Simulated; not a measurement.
# CaTiF3, HSE06: a self-consistent calculation at fixed positions

Program: an electronic-structure code (development build), plane waves with its own PAW datasets. The cell is a known structure type with other elements put in, then strained and with its atoms displaced. It was generated, and needn't be a real material.

## Input

Lengths are in Å, energies in eV and positions fractional. Keys for the starting density, mixing and convergence are left out.

```yaml
crystal:
  lattice:
    - [2.700622, 2.878217, 0.085744]
    - [2.676376, -2.854259, 0.191718]
    - [-0.197656, 0.074593, -3.940087]
  atoms:
    - { symbol: Ca, position: [0.494943, 0.501475, 0.991601] }
    - { symbol: Ti, position: [0.004442, 0.981398, 0.506521], spin: 1.0 }
    - { symbol: F, position: [0.008069, 0.007418, 0.000508] }
    - { symbol: F, position: [0.492843, 0.0077, 0.490097] }
    - { symbol: F, position: [0.997714, 0.504337, 0.509576] }
kpoints:
  mp_grid: { grid: [3, 3, 3], shift: [0, 0, 0] }
magnetization:
  spin_polarized: true
scf:
  occupations: { method: fermi_dirac }
hamiltonian:
  pseudopotentials: { kind: paw }
  xc: hse06
basis:
  ecutwfc: 420
```

## Result

The hybrid ran on the mesh above. Its free energy and density were then corrected to a 5×5×5 mesh, by adding the change that a PBE run showed between the two meshes.

- Free energy: -6744.4463 eV per cell, -1348.8893 eV per atom (its zero depends on the PAW datasets)
- Valence electrons: 43
- k-points at the start of the run: 14
- Spin: collinear
- Total spin moment of the cell: about 2.3 μB

Electrons near each atom are the smooth valence density's integral over a sphere (radii in Å: Ca 1.40, Ti 1.40, F 0.96). The spheres may overlap, only waves up to 11 Å⁻¹ are summed, and the values aren't ionic charges. The spin moments are the program's own, from other spheres that don't overlap.

| Atom | Electrons | Spin moment, μB |
|---|---|---|
| Ca 1 | 8.41 | 0.09 |
| Ti 2 | 12.13 | 1.23 |
| F 3 | 6.83 | 0.04 |
| F 4 | 6.83 | 0.04 |
| F 5 | 6.84 | 0.03 |

Long-wave Fourier components of the smooth valence density, as its integral over the cell times exp(-iG·r), in electrons:

| h k l | d, Å | Re | Im |
|---|---|---|---|
| 1 0 0 | 3.935 | 8.14 | -0.95 |
| 0 0 1 | 3.923 | -8.12 | 0.68 |
| 0 1 0 | 3.890 | 8.09 | 0.69 |
| 0 1 -1 | 2.911 | -7.26 | -0.28 |
| 1 -1 0 | 2.865 | 7.20 | -1.57 |
| 1 0 -1 | 2.848 | -7.23 | -0.73 |
| 1 0 1 | 2.713 | -6.69 | 0.54 |
| 1 1 0 | 2.678 | 6.66 | 0.31 |
| 0 1 1 | 2.634 | -6.59 | -1.50 |
| 1 -1 1 | 2.357 | 12.5 | 2.14 |
| 1 1 -1 | 2.325 | 12.3 | -1.44 |
| 1 -1 -1 | 2.272 | 12.1 | 1.16 |
| 1 1 1 | 2.114 | 11.3 | -0.45 |
| 2 0 0 | 1.968 | 20.1 | 0.03 |

This state isn't known to be the ground state. A hybrid can settle in a wrong state on a partly filled d or f shell, so these values are doubtful.
